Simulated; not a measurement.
# Pr2Fe2O2As2, r2SCAN: a self-consistent calculation at fixed positions

Program: an electronic-structure code (development build), plane waves with its own PAW datasets. The cell matches entry 1521789 of the Crystallography Open Database, at 0.982 times its volume per atom.

## Input

Lengths are in Å, energies in eV and positions fractional. Keys for the starting density, mixing and convergence are left out.

```yaml
crystal:
  lattice:
    - [3.9603004, 0.0, 0.0]
    - [0.0, 3.9603004, 0.0]
    - [0.0, 0.0, 8.54172697]
  atoms:
    - { symbol: Pr, position: [0.25, 0.25, 0.1399] }
    - { symbol: Pr, position: [0.75, 0.75, 0.8601] }
    - { symbol: Fe, position: [0.75, 0.25, 0.5] }
    - { symbol: Fe, position: [0.25, 0.75, 0.5] }
    - { symbol: O, position: [0.75, 0.25, 0.0] }
    - { symbol: O, position: [0.25, 0.75, 0.0] }
    - { symbol: As, position: [0.25, 0.25, 0.6565] }
    - { symbol: As, position: [0.75, 0.75, 0.3435] }
kpoints:
  mp_grid: { grid: [5, 5, 2], shift: [0.5, 0.5, 0.0] }
magnetization:
  spin_polarized: false
scf:
  occupations: { method: fermi_dirac }
  lower_state_search: standard
hamiltonian:
  pseudopotentials: { kind: paw }
  xc: r2scan
total_charge: -2
basis:
  ecutwfc: 500
```

## Result

- Free energy: -33713.9615 eV per cell, -4214.2452 eV per atom (its zero depends on the PAW datasets)
- Energy extrapolated to zero smearing: -33713.6564 eV per cell
- Valence electrons: 102
- k-points at the start of the run: 26 (the crystal's symmetry wasn't imposed)
- Spin: not polarised

Electrons near each atom are the smooth valence density's integral over a sphere (radii in Å: Pr 1.40, Fe 1.40, O 0.95, As 1.40). The spheres may overlap, only waves up to 11 Å⁻¹ are summed, and the values aren't ionic charges.

| Atom | Electrons |
|---|---|
| Pr 1 | 10.69 |
| Pr 2 | 10.69 |
| Fe 3 | 16.08 |
| Fe 4 | 16.08 |
| O 5 | 5.82 |
| O 6 | 5.82 |
| As 7 | 14.56 |
| As 8 | 14.56 |

Long-wave Fourier components of the smooth valence density, as its integral over the cell times exp(-iG·r), in electrons:

| h k l | d, Å | Re | Im |
|---|---|---|---|
| 0 0 1 | 8.542 | -20.1 | 0.00 |
| 0 0 2 | 4.271 | 24.9 | 0.00 |
| 0 1 1 | 3.593 | 7.85 | 0.00 |
| 0 1 -1 | 3.593 | -7.88 | 0.00 |
| 1 0 1 | 3.593 | 7.85 | 0.00 |
| 1 0 -1 | 3.593 | -7.88 | 0.00 |
| 0 1 2 | 2.904 | -28.7 | 0.00 |
| 0 1 -2 | 2.904 | 28.7 | 0.00 |
| 1 0 2 | 2.904 | -28.7 | 0.00 |
| 1 0 -2 | 2.904 | 28.7 | 0.00 |
| 0 0 3 | 2.847 | -3.53 | 0.00 |
| 1 1 0 | 2.800 | 1.37 | 0.00 |
| 1 -1 0 | 2.800 | -1.36 | 0.00 |
| 1 1 1 | 2.661 | -8.72 | 0.00 |

This state isn't known to be the ground state.
